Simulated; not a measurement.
# Sn4Ru2O4Yb2H2, PBE: a self-consistent calculation at fixed positions

Program: an electronic-structure code (development build), plane waves with its own PAW datasets. The cell is a stack of two films. It was generated, and needn't be a real material.

## Input

Lengths are in Å, energies in eV and positions fractional. Keys for the starting density, mixing and convergence are left out.

```yaml
crystal:
  lattice:
    - [5.476966, -0.042795, -0.101811]
    - [-1.781902, -4.419182, 0.067201]
    - [-0.162561, -0.067674, 9.131971]
  atoms:
    - { symbol: Sn, position: [0.150045, 0.020324, 0.085903] }
    - { symbol: Sn, position: [0.984138, 0.18499, 0.439801] }
    - { symbol: Sn, position: [0.648513, 0.519895, 0.261339] }
    - { symbol: Sn, position: [0.314539, 0.857799, 0.440687] }
    - { symbol: Ru, position: [0.152627, 0.52148, 0.174974] }
    - { symbol: Ru, position: [0.652139, 0.022335, 0.173983] }
    - { symbol: O, position: [0.75829, 0.651457, 0.871286] }
    - { symbol: O, position: [0.615798, 0.143243, 0.67903] }
    - { symbol: Yb, position: [0.381816, 0.234802, 0.870178] }
    - { symbol: Yb, position: [0.996679, 0.571992, 0.679204] }
    - { symbol: O, position: [0.248149, 0.67103, 0.870933] }
    - { symbol: O, position: [0.126865, 0.126376, 0.677331] }
    - { symbol: H, position: [0.765401, 0.892233, 0.870816] }
    - { symbol: H, position: [0.606092, 0.912161, 0.680722] }
kpoints:
  mp_grid: { grid: [4, 4, 2], shift: [0.5, 0.0, 0.5] }
magnetization:
  spin_polarized: false
scf:
  occupations: { method: fermi_dirac }
  lower_state_search: "off"
hamiltonian:
  pseudopotentials: { kind: paw }
  xc: pbe
basis:
  ecutwfc: 420
```

## Result

- Free energy: -65743.7465 eV per cell, -4695.9819 eV per atom (its zero depends on the PAW datasets)
- Energy extrapolated to zero smearing: -65743.4907 eV per cell
- Valence electrons: 162
- k-points at the start of the run: 16
- Spin: not polarised

Electrons near each atom are the smooth valence density's integral over a sphere (radii in Å: Sn 1.40, Ru 1.40, O 0.95, Yb 1.40, H 0.66). The spheres may overlap, only waves up to 11 Å⁻¹ are summed, and the values aren't ionic charges.

| Atom | Electrons |
|---|---|
| Sn 1 | 12.63 |
| Sn 2 | 12.28 |
| Sn 3 | 12.42 |
| Sn 4 | 12.28 |
| Ru 5 | 15.21 |
| Ru 6 | 15.20 |
| O 7 | 5.68 |
| O 8 | 5.72 |
| Yb 9 | 22.33 |
| Yb 10 | 22.22 |
| O 11 | 5.56 |
| O 12 | 5.62 |
| H 13 | 0.73 |
| H 14 | 0.81 |

Long-wave Fourier components of the smooth valence density, as its integral over the cell times exp(-iG·r), in electrons:

| h k l | d, Å | Re | Im |
|---|---|---|---|
| 0 0 1 | 9.127 | 8.89 | 1.58 |
| 1 0 0 | 5.094 | 11.6 | -21.9 |
| 0 0 2 | 4.563 | -26.2 | -7.13 |
| 1 0 -1 | 4.502 | -27.7 | -16.2 |
| 0 1 0 | 4.433 | -2.45 | -10.6 |
| 1 0 1 | 4.396 | -8.40 | -1.13 |
| 1 -1 0 | 4.189 | -15.2 | -14.7 |
| 0 1 1 | 4.011 | 7.81 | -16.6 |
| 0 1 -1 | 3.963 | -4.59 | 3.03 |
| 1 -1 -1 | 3.863 | -7.06 | -10.0 |
| 1 -1 1 | 3.754 | 44.3 | -11.2 |
| 1 0 -2 | 3.447 | -7.38 | 11.7 |
| 1 0 2 | 3.352 | 10.9 | -42.6 |
| 0 1 2 | 3.204 | 33.1 | -1.35 |

This state isn't known to be the ground state.
